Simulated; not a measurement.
# Ge3Li2, a composed functional: a self-consistent calculation at fixed positions

Program: an electronic-structure code (development build), plane waves with its own PAW datasets. The system is an isolated atom, molecule or cluster in a periodic box.

## Input

Lengths are in Å, energies in eV and positions fractional. Keys for the starting density, mixing and convergence are left out.

```yaml
crystal:
  lattice:
    - [14.204433, 0.0, 0.0]
    - [0.0, 14.204433, 0.0]
    - [0.0, 0.0, 14.204433]
  atoms:
    - { symbol: Ge, position: [0.5, 0.675088389, 0.564901227] }
    - { symbol: Ge, position: [0.338530833, 0.459291848, 0.40510056] }
    - { symbol: Li, position: [0.5, 0.5, 0.310201121] }
    - { symbol: Li, position: [0.5, 0.5, 0.5] }
    - { symbol: Ge, position: [0.661469167, 0.459291848, 0.40510056] }
kpoints:
  mp_grid: { grid: [1, 1, 1], shift: [0, 0, 0] }
magnetization:
  spin_polarized: false
scf:
  occupations: { method: fermi_dirac }
hamiltonian:
  pseudopotentials: { kind: paw }
  xc:
    exchange: pbe
    correlation: pbe
    exx: { coeff: 0.443, omega: 0.166 }
basis:
  ecutwfc: 420
```

## Result

- Free energy: -13287.7929 eV per cell, -2657.5586 eV per atom (its zero depends on the PAW datasets)
- Valence electrons: 48
- k-points at the start of the run: 1
- Spin: not polarised

Electrons near each atom are the smooth valence density's integral over a sphere (radii in Å: Ge 1.40, Li 1.40). The spheres may overlap, only waves up to 11 Å⁻¹ are summed, and the values aren't ionic charges.

| Atom | Electrons |
|---|---|
| Ge 1 | 12.29 |
| Ge 2 | 12.35 |
| Li 3 | 2.45 |
| Li 4 | 2.67 |
| Ge 5 | 12.35 |

Long-wave Fourier components of the smooth valence density, as its integral over the cell times exp(-iG·r), in electrons:

| h k l | d, Å | Re | Im |
|---|---|---|---|
| 0 0 1 | 14.204 | -39.2 | -12.6 |
| 0 1 0 | 14.204 | -38.5 | 5.18 |
| 1 0 0 | 14.204 | -33.8 | 0.00 |
| 0 1 1 | 10.044 | 22.4 | 9.49 |
| 0 1 -1 | 10.044 | 39.5 | -20.1 |
| 1 0 1 | 10.044 | 27.9 | 5.12 |
| 1 0 -1 | 10.044 | 27.9 | -5.12 |
| 1 1 0 | 10.044 | 25.3 | -8.26 |
| 1 -1 0 | 10.044 | 25.3 | 8.26 |
| 1 1 1 | 8.201 | -13.7 | 0.08 |
| 1 1 -1 | 8.201 | -27.0 | 15.4 |
| 1 -1 1 | 8.201 | -27.0 | -15.4 |
| 1 -1 -1 | 8.201 | -13.7 | -0.08 |
| 0 0 2 | 7.102 | 19.1 | 16.2 |

This state isn't known to be the ground state.
